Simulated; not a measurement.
# Ta6Al2C4, PBE: a self-consistent calculation at fixed positions

Program: an electronic-structure code (development build), plane waves with its own PAW datasets. The cell is disordered. It was generated, and needn't be a real material.

## Input

Lengths are in Å, energies in eV and positions fractional. Keys for the starting density, mixing and convergence are left out.

```yaml
crystal:
  lattice:
    - [6.088685, 0.60843, 0.425617]
    - [0.439829, 4.845659, 0.069341]
    - [-1.186353, 0.177453, 6.169724]
  atoms:
    - { symbol: Ta, position: [0.244925, 0.677772, 0.467181] }
    - { symbol: Ta, position: [0.666681, 0.52603, 0.73835] }
    - { symbol: Ta, position: [0.926348, 0.966992, 0.727159] }
    - { symbol: Ta, position: [0.088964, 0.118526, 0.147693] }
    - { symbol: Ta, position: [0.558071, 0.031599, 0.386794] }
    - { symbol: Ta, position: [0.359781, 0.50414, 0.051394] }
    - { symbol: Al, position: [0.393649, 0.981638, 0.896072] }
    - { symbol: Al, position: [0.874192, 0.724592, 0.211099] }
    - { symbol: C, position: [0.797876, 0.349808, 0.426233] }
    - { symbol: C, position: [0.089202, 0.254455, 0.500906] }
    - { symbol: C, position: [0.738807, 0.386197, 0.144672] }
    - { symbol: C, position: [0.354753, 0.249652, 0.644301] }
kpoints:
  mp_grid: { grid: [3, 4, 3], shift: [0.5, 0.0, 0.0] }
magnetization:
  spin_polarized: false
scf:
  occupations: { method: gaussian, width: 0.0166 }
  lower_state_search: "off"
hamiltonian:
  pseudopotentials: { kind: paw }
  xc: pbe
basis:
  ecutwfc: 420
```

## Result

- Free energy: -61661.8905 eV per cell, -5138.4909 eV per atom (its zero depends on the PAW datasets)
- Energy extrapolated to zero smearing: -61661.8900 eV per cell
- Valence electrons: 100
- k-points at the start of the run: 19
- Spin: not polarised

Electrons near each atom are the smooth valence density's integral over a sphere (radii in Å: Ta 1.40, Al 1.40, C 1.06). The spheres may overlap, only waves up to 11 Å⁻¹ are summed, and the values aren't ionic charges.

| Atom | Electrons |
|---|---|
| Ta 1 | 11.31 |
| Ta 2 | 11.14 |
| Ta 3 | 11.18 |
| Ta 4 | 11.39 |
| Ta 5 | 11.18 |
| Ta 6 | 11.22 |
| Al 7 | 2.63 |
| Al 8 | 2.56 |
| C 9 | 3.72 |
| C 10 | 3.71 |
| C 11 | 3.77 |
| C 12 | 3.73 |

Long-wave Fourier components of the smooth valence density, as the integral over the cell of the density times exp(-iG·r), in electrons:

| h k l | d, Å | Re | Im |
|---|---|---|---|
| 0 0 1 | 6.235 | -8.84 | -2.19 |
| 1 0 0 | 5.977 | -1.77 | -4.49 |
| 0 1 0 | 4.772 | -0.39 | -5.17 |
| 1 0 -1 | 4.608 | 12.7 | -3.89 |
| 1 1 0 | 4.141 | 16.5 | -1.14 |
| 1 0 1 | 4.071 | -8.84 | -0.89 |
| 0 1 1 | 3.881 | -12.7 | -7.62 |
| 0 1 -1 | 3.704 | 0.02 | -0.21 |
| 1 1 -1 | 3.521 | 6.11 | -8.98 |
| 1 -1 0 | 3.420 | 9.10 | 4.33 |
| 1 1 1 | 3.382 | 3.92 | 0.33 |
| 1 -1 -1 | 3.141 | 10.0 | -12.5 |
| 0 0 2 | 3.118 | -0.18 | -6.77 |
| 2 0 0 | 2.988 | -3.03 | -2.45 |

This state isn't known to be the ground state.
